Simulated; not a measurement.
# SmBa2SbO6, PBE: a self-consistent calculation at fixed positions

Program: an electronic-structure code (development build), plane waves with its own PAW datasets. The cell is strained, with displaced atoms. It was generated, and needn't be a real material.

## Input

Lengths are in Å, energies in eV and positions fractional. Keys for the starting density, mixing and convergence are left out.

```yaml
crystal:
  lattice:
    - [-0.20927, 4.419114, 4.091675]
    - [4.244143, -0.154264, 4.036669]
    - [4.283636, 4.4036, -0.193757]
  atoms:
    - { symbol: Sm, position: [0.491303, 0.529274, 0.477269] }
    - { symbol: Ba, position: [0.252704, 0.260439, 0.2082] }
    - { symbol: Ba, position: [0.766932, 0.737389, 0.753926] }
    - { symbol: Sb, position: [0.978285, 0.001652, 0.993799] }
    - { symbol: O, position: [0.746098, 0.215061, 0.214432] }
    - { symbol: O, position: [0.246099, 0.772837, 0.232455] }
    - { symbol: O, position: [0.297084, 0.771903, 0.732997] }
    - { symbol: O, position: [0.732235, 0.214495, 0.813682] }
    - { symbol: O, position: [0.172097, 0.244734, 0.812273] }
    - { symbol: O, position: [0.759617, 0.738993, 0.297512] }
kpoints:
  mp_grid: { grid: [4, 4, 4], shift: [0.0, 0.0, 0.5] }
magnetization:
  spin_polarized: false
scf:
  occupations: { method: fermi_dirac }
  lower_state_search: "off"
hamiltonian:
  pseudopotentials: { kind: paw }
  xc: pbe
basis:
  ecutwfc: 420
```

## Result

- Free energy: -30036.5310 eV per cell, -3003.6531 eV per atom (its zero depends on the PAW datasets)
- Energy extrapolated to zero smearing: -30036.1423 eV per cell
- Valence electrons: 87
- k-points at the start of the run: 32
- Spin: not polarised

Electrons near each atom are the smooth valence density's integral over a sphere (radii in Å: Sm 1.40, Ba 1.40, Sb 1.40, O 0.95). The spheres may overlap, only waves up to 11 Å⁻¹ are summed, and the values aren't ionic charges.

| Atom | Electrons |
|---|---|
| Sm 1 | 14.01 |
| Ba 2 | 7.36 |
| Ba 3 | 7.35 |
| Sb 4 | 14.06 |
| O 5 | 5.72 |
| O 6 | 5.62 |
| O 7 | 5.62 |
| O 8 | 5.70 |
| O 9 | 5.78 |
| O 10 | 5.73 |

Long-wave Fourier components of the smooth valence density, as its integral over the cell times exp(-iG·r), in electrons:

| h k l | d, Å | Re | Im |
|---|---|---|---|
| 1 0 0 | 5.108 | 0.62 | 1.71 |
| 0 0 1 | 5.093 | 5.35 | -1.57 |
| 0 1 0 | 5.014 | 2.54 | 2.18 |
| 1 1 1 | 4.787 | 4.77 | 1.64 |
| 1 0 1 | 4.484 | 21.4 | 3.34 |
| 0 1 1 | 4.360 | 21.9 | -7.98 |
| 1 1 0 | 4.154 | 21.2 | -2.02 |
| 1 -1 0 | 3.190 | 15.7 | 5.88 |
| 1 0 -1 | 3.101 | 17.3 | -1.32 |
| 0 1 -1 | 3.100 | 16.8 | -10.4 |
| 1 1 2 | 3.066 | 15.7 | 0.36 |
| 2 1 1 | 2.997 | 14.3 | 1.32 |
| 1 2 1 | 2.922 | 15.8 | -0.23 |
| 1 -1 1 | 2.718 | -3.51 | -0.55 |

This state isn't known to be the ground state.
